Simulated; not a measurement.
# Pt2Bi2, PBE: a self-consistent calculation at fixed positions

Program: an electronic-structure code (development build), plane waves with its own PAW datasets. The cell matches entry 9008911 of the Crystallography Open Database, at 1.001 times its volume per atom.

## Input

Lengths are in Å, energies in eV and positions fractional. Keys for the starting density, mixing and convergence are left out.

```yaml
crystal:
  lattice:
    - [4.315833, 0.0, 0.0]
    - [-2.157916, 3.737621, 0.0]
    - [0.0, 0.0, 5.491059]
  atoms:
    - { symbol: Pt, position: [0.0, 0.0, 0.0] }
    - { symbol: Pt, position: [0.0, 0.0, 0.5] }
    - { symbol: Bi, position: [0.33333, 0.66667, 0.25] }
    - { symbol: Bi, position: [0.66666, 0.33333, 0.75] }
kpoints:
  mp_grid: { grid: [5, 5, 4], shift: [0.0, 0.0, 0.0] }
magnetization:
  spin_polarized: false
scf:
  occupations: { method: fermi_dirac, width: 0.0354 }
  lower_state_search: "off"
hamiltonian:
  pseudopotentials: { kind: paw }
  xc: pbe
basis:
  ecutwfc: 420
```

## Result

- Free energy: -49840.0916 eV per cell, -12460.0229 eV per atom (its zero depends on the PAW datasets)
- Energy extrapolated to zero smearing: -49840.0874 eV per cell
- Valence electrons: 66
- k-points at the start of the run: 15
- Spin: not polarised

Electrons near each atom are the smooth valence density's integral over a sphere (radii in Å: Pt 1.40, Bi 1.40). The spheres may overlap, only waves up to 11 Å⁻¹ are summed, and the values aren't ionic charges.

| Atom | Electrons |
|---|---|
| Pt 1 | 17.11 |
| Pt 2 | 17.11 |
| Bi 3 | 12.88 |
| Bi 4 | 12.88 |

Long-wave Fourier components of the smooth valence density, as its integral over the cell times exp(-iG·r), in electrons:

| h k l | d, Å | Re | Im |
|---|---|---|---|
| 0 1 0 | 3.738 | 16.2 | 0.00 |
| 1 -1 0 | 3.738 | 16.2 | 0.00 |
| 1 0 0 | 3.738 | 16.2 | 0.00 |
| 0 1 1 | 3.090 | 14.0 | 0.00 |
| 0 1 -1 | 3.090 | -14.0 | 0.00 |
| 1 -1 1 | 3.090 | 14.0 | 0.00 |
| 1 -1 -1 | 3.090 | -14.0 | 0.00 |
| 1 0 1 | 3.090 | -14.0 | 0.00 |
| 1 0 -1 | 3.090 | 14.0 | 0.00 |
| 0 0 2 | 2.745 | 5.74 | 0.00 |
| 0 1 2 | 2.213 | 20.3 | 0.00 |
| 0 1 -2 | 2.213 | 20.3 | 0.00 |
| 1 -1 2 | 2.213 | 20.3 | 0.00 |
| 1 -1 -2 | 2.213 | 20.3 | 0.00 |

This state isn't known to be the ground state.
